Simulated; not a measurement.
# Au4In6Sr, a composed functional: a self-consistent calculation at fixed positions

Program: an electronic-structure code (development build), plane waves with its own PAW datasets. The cell is a known structure type with other elements put in, then strained and with its atoms displaced. It was generated, and needn't be a real material.

## Input

Lengths are in Å, energies in eV and positions fractional. Keys for the starting density, mixing and convergence are left out.

```yaml
crystal:
  lattice:
    - [8.106463, -0.049475, -0.075595]
    - [-4.096078, 6.900553, -0.049829]
    - [-0.041663, -0.055765, 4.369717]
  atoms:
    - { symbol: Au, position: [0.316633, 0.663979, 0.043898] }
    - { symbol: Au, position: [0.799648, 0.194282, 0.508441] }
    - { symbol: Au, position: [0.427633, 0.231502, 0.511202] }
    - { symbol: Au, position: [0.809442, 0.583798, 0.505798] }
    - { symbol: In, position: [0.213798, 0.839186, 0.463998] }
    - { symbol: In, position: [0.607101, 0.829937, 0.49095] }
    - { symbol: In, position: [0.204759, 0.376164, 0.490027] }
    - { symbol: In, position: [0.550539, 0.480018, 0.014189] }
    - { symbol: In, position: [0.957638, 0.470733, 0.97221] }
    - { symbol: In, position: [0.552573, 0.050899, 0.06078] }
    - { symbol: Sr, position: [0.99609, 0.005553, 0.001308] }
kpoints:
  mp_grid: { grid: [3, 3, 4], shift: [0.5, 0.5, 0.0] }
magnetization:
  spin_polarized: false
scf:
  occupations: { method: fermi_dirac }
  lower_state_search: "off"
hamiltonian:
  pseudopotentials: { kind: paw }
  xc: { exchange: { rpw86: 0.57, b88: 0.43 }, correlation: lyp }
basis:
  ecutwfc: 420
```

## Result

- Free energy: -90143.8279 eV per cell, -8194.8934 eV per atom (its zero depends on the PAW datasets)
- Energy extrapolated to zero smearing: -90143.7595 eV per cell
- Valence electrons: 164
- k-points at the start of the run: 19
- Spin: not polarised

Electrons near each atom are the smooth valence density's integral over a sphere (radii in Å: Au 1.40, In 1.40, Sr 1.40). The spheres may overlap, only waves up to 11 Å⁻¹ are summed, and the values aren't ionic charges.

| Atom | Electrons |
|---|---|
| Au 1 | 18.11 |
| Au 2 | 18.08 |
| Au 3 | 18.00 |
| Au 4 | 17.92 |
| In 5 | 11.61 |
| In 6 | 11.69 |
| In 7 | 11.61 |
| In 8 | 11.56 |
| In 9 | 11.66 |
| In 10 | 11.69 |
| Sr 11 | 8.04 |

Long-wave Fourier components of the smooth valence density, as its integral over the cell times exp(-iG·r), in electrons:

| h k l | d, Å | Re | Im |
|---|---|---|---|
| 1 -1 0 | 7.021 | -20.2 | -0.56 |
| 1 0 0 | 6.943 | -16.5 | 4.63 |
| 0 1 0 | 6.874 | -15.9 | -5.55 |
| 0 0 1 | 4.368 | -24.7 | -7.88 |
| 2 -1 0 | 4.052 | -0.49 | -0.94 |
| 1 -2 0 | 4.011 | -3.53 | 11.9 |
| 1 1 0 | 3.967 | 0.99 | 3.09 |
| 1 0 -1 | 3.747 | 3.50 | -18.8 |
| 0 1 -1 | 3.730 | -13.2 | 19.5 |
| 1 -1 -1 | 3.715 | -9.84 | 10.3 |
| 1 -1 1 | 3.703 | -3.00 | 18.4 |
| 1 0 1 | 3.649 | -7.30 | -6.33 |
| 0 1 1 | 3.644 | -2.28 | 13.4 |
| 2 -2 0 | 3.510 | -9.35 | -23.9 |

This state isn't known to be the ground state.
